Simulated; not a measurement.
# La2Mn2P2F2, r2SCAN +U: a self-consistent calculation at fixed positions

Program: an electronic-structure code (development build), plane waves with its own PAW datasets. The cell is a known structure type with other elements put in, at an estimated volume. It was generated, and needn't be a real material.

## Input

Lengths are in Å, energies in eV and positions fractional. Keys for the starting density, mixing and convergence are left out.

```yaml
crystal:
  lattice:
    - [4.04662324, 0.0, 0.0]
    - [0.0, 4.04662324, 0.0]
    - [0.0, 0.0, 8.98929361]
  atoms:
    - { symbol: La, position: [0.5, 0.0, 0.16119] }
    - { symbol: La, position: [0.0, 0.5, 0.83881] }
    - { symbol: Mn, position: [0.0, 0.0, 0.5] }
    - { symbol: Mn, position: [0.5, 0.5, 0.5] }
    - { symbol: P, position: [0.0, 0.5, 0.3411] }
    - { symbol: P, position: [0.5, 0.0, 0.6589] }
    - { symbol: F, position: [0.0, 0.0, 0.0] }
    - { symbol: F, position: [0.5, 0.5, 0.0] }
kpoints:
  mp_grid: { grid: [5, 5, 2], shift: [0.5, 0.5, 0.5] }
magnetization:
  spin_polarized: true
scf:
  occupations: { method: methfessel_paxton, width: 0.0239 }
hamiltonian:
  pseudopotentials: { kind: paw }
  xc: r2scan
  hubbard:
    projectors: all-electron-ortho-atomic
    sites: [{ species: Mn, l: d, u: 6.39, j: 0.97 }]
basis:
  ecutwfc: 500
```

## Result

- Free energy: -23482.9761 eV per cell, -2935.3720 eV per atom (its zero depends on the PAW datasets)
- Energy extrapolated to zero smearing: -23482.9759 eV per cell
- Valence electrons: 76
- k-points at the start of the run: 6
- Spin: collinear
- Total spin moment of the cell: about 8.0 μB

Electrons near each atom are the smooth valence density's integral over a sphere (radii in Å: La 1.40, Mn 1.40, P 1.39, F 0.96). The spheres may overlap, only waves up to 11 Å⁻¹ are summed, and the values aren't ionic charges. The spin moments are the program's own, from other spheres that don't overlap.

| Atom | Electrons | Spin moment, μB |
|---|---|---|
| La 1 | 8.17 | -0.14 |
| La 2 | 8.17 | -0.14 |
| Mn 3 | 14.25 | 4.24 |
| Mn 4 | 14.25 | 4.24 |
| P 5 | 4.75 | -0.03 |
| P 6 | 4.75 | -0.03 |
| F 7 | 6.78 | -0.01 |
| F 8 | 6.78 | -0.01 |

Long-wave Fourier components of the smooth valence density, as its integral over the cell times exp(-iG·r), in electrons:

| h k l | d, Å | Re | Im |
|---|---|---|---|
| 0 0 1 | 8.989 | -9.73 | 0.00 |
| 0 0 2 | 4.495 | 28.5 | 0.00 |
| 0 1 1 | 3.690 | 0.00 | -4.67 |
| 0 1 -1 | 3.690 | 0.00 | 4.67 |
| 1 0 1 | 3.690 | 0.00 | 4.67 |
| 1 0 -1 | 3.690 | 0.00 | -4.67 |
| 0 1 2 | 3.007 | 0.00 | -10.4 |
| 0 1 -2 | 3.007 | 0.00 | 10.4 |
| 1 0 2 | 3.007 | 0.00 | 10.4 |
| 1 0 -2 | 3.007 | 0.00 | -10.4 |
| 0 0 3 | 2.996 | -13.9 | 0.00 |
| 1 1 0 | 2.861 | 20.0 | 0.00 |
| 1 -1 0 | 2.861 | 20.0 | 0.00 |
| 1 1 1 | 2.727 | -11.0 | 0.00 |

This state isn't known to be the ground state.
